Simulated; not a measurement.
# Gd2Cr2P8, r2SCAN: a self-consistent calculation at fixed positions

Program: an electronic-structure code (development build), plane waves with its own PAW datasets. The cell is a known structure type with other elements put in, then strained and with its atoms displaced. It was generated, and needn't be a real material.

## Input

Lengths are in Å, energies in eV and positions fractional. Keys for the starting density, mixing and convergence are left out.

```yaml
crystal:
  lattice:
    - [-4.178563, 4.187656, 3.655987]
    - [4.169627, -4.173081, 3.629167]
    - [4.150557, 4.145075, -3.63936]
  atoms:
    - { symbol: Gd, position: [0.995656, 6.0e-05, 0.995513] }
    - { symbol: Gd, position: [0.752922, 0.257878, 0.505622] }
    - { symbol: Cr, position: [0.501115, 0.50652, 0.007547] }
    - { symbol: Cr, position: [0.255373, 0.754685, 0.510522] }
    - { symbol: P, position: [0.520299, 0.338513, 0.189773] }
    - { symbol: P, position: [0.074373, 0.406473, 0.315652] }
    - { symbol: P, position: [0.146045, 0.327996, 0.815199] }
    - { symbol: P, position: [0.094386, 0.770329, 0.685026] }
    - { symbol: P, position: [0.241346, 0.921613, 0.32327] }
    - { symbol: P, position: [0.670258, 0.488379, 0.818377] }
    - { symbol: P, position: [0.601968, 0.921339, 0.680346] }
    - { symbol: P, position: [0.668733, 0.849156, 0.183535] }
kpoints:
  mp_grid: { grid: [4, 4, 3], shift: [0.0, 0.0, 0.5] }
magnetization:
  spin_polarized: false
scf:
  occupations: { method: cold, width: 0.0241 }
hamiltonian:
  pseudopotentials: { kind: paw }
  xc: r2scan
basis:
  ecutwfc: 500
```

## Result

- Free energy: -31510.9721 eV per cell, -2625.9143 eV per atom (its zero depends on the PAW datasets)
- Energy extrapolated to zero smearing: -31510.9724 eV per cell
- Valence electrons: 104
- k-points at the start of the run: 26
- Spin: not polarised

Electrons near each atom are the smooth valence density's integral over a sphere (radii in Å: Gd 1.40, Cr 1.40, P 1.39). The spheres may overlap, only waves up to 11 Å⁻¹ are summed, and the values aren't ionic charges.

| Atom | Electrons |
|---|---|
| Gd 1 | 16.00 |
| Gd 2 | 16.04 |
| Cr 3 | 15.25 |
| Cr 4 | 15.47 |
| P 5 | 4.80 |
| P 6 | 4.83 |
| P 7 | 4.75 |
| P 8 | 5.06 |
| P 9 | 4.74 |
| P 10 | 4.71 |
| P 11 | 4.90 |
| P 12 | 4.96 |

Long-wave Fourier components of the smooth valence density, as its integral over the cell times exp(-iG·r), in electrons:

| h k l | d, Å | Re | Im |
|---|---|---|---|
| 1 -1 0 | 5.907 | -0.47 | 0.33 |
| 0 0 1 | 5.868 | -0.29 | 1.19 |
| 1 0 0 | 5.495 | 0.95 | 1.79 |
| 1 0 -1 | 5.488 | 0.86 | -1.59 |
| 0 1 0 | 5.474 | 0.80 | -0.54 |
| 0 1 -1 | 5.474 | 1.50 | 0.31 |
| 1 -1 1 | 4.166 | 52.8 | -0.09 |
| 1 -1 -1 | 4.160 | 52.9 | 2.56 |
| 1 1 -1 | 3.643 | -0.17 | 0.14 |
| 2 -1 0 | 3.330 | -1.95 | 2.95 |
| 2 -1 -1 | 3.327 | -2.10 | -2.88 |
| 1 -2 1 | 3.318 | -3.32 | -2.23 |
| 1 -2 0 | 3.316 | -1.37 | 1.77 |
| 1 0 1 | 3.313 | -1.25 | 3.49 |

This state isn't known to be the ground state.
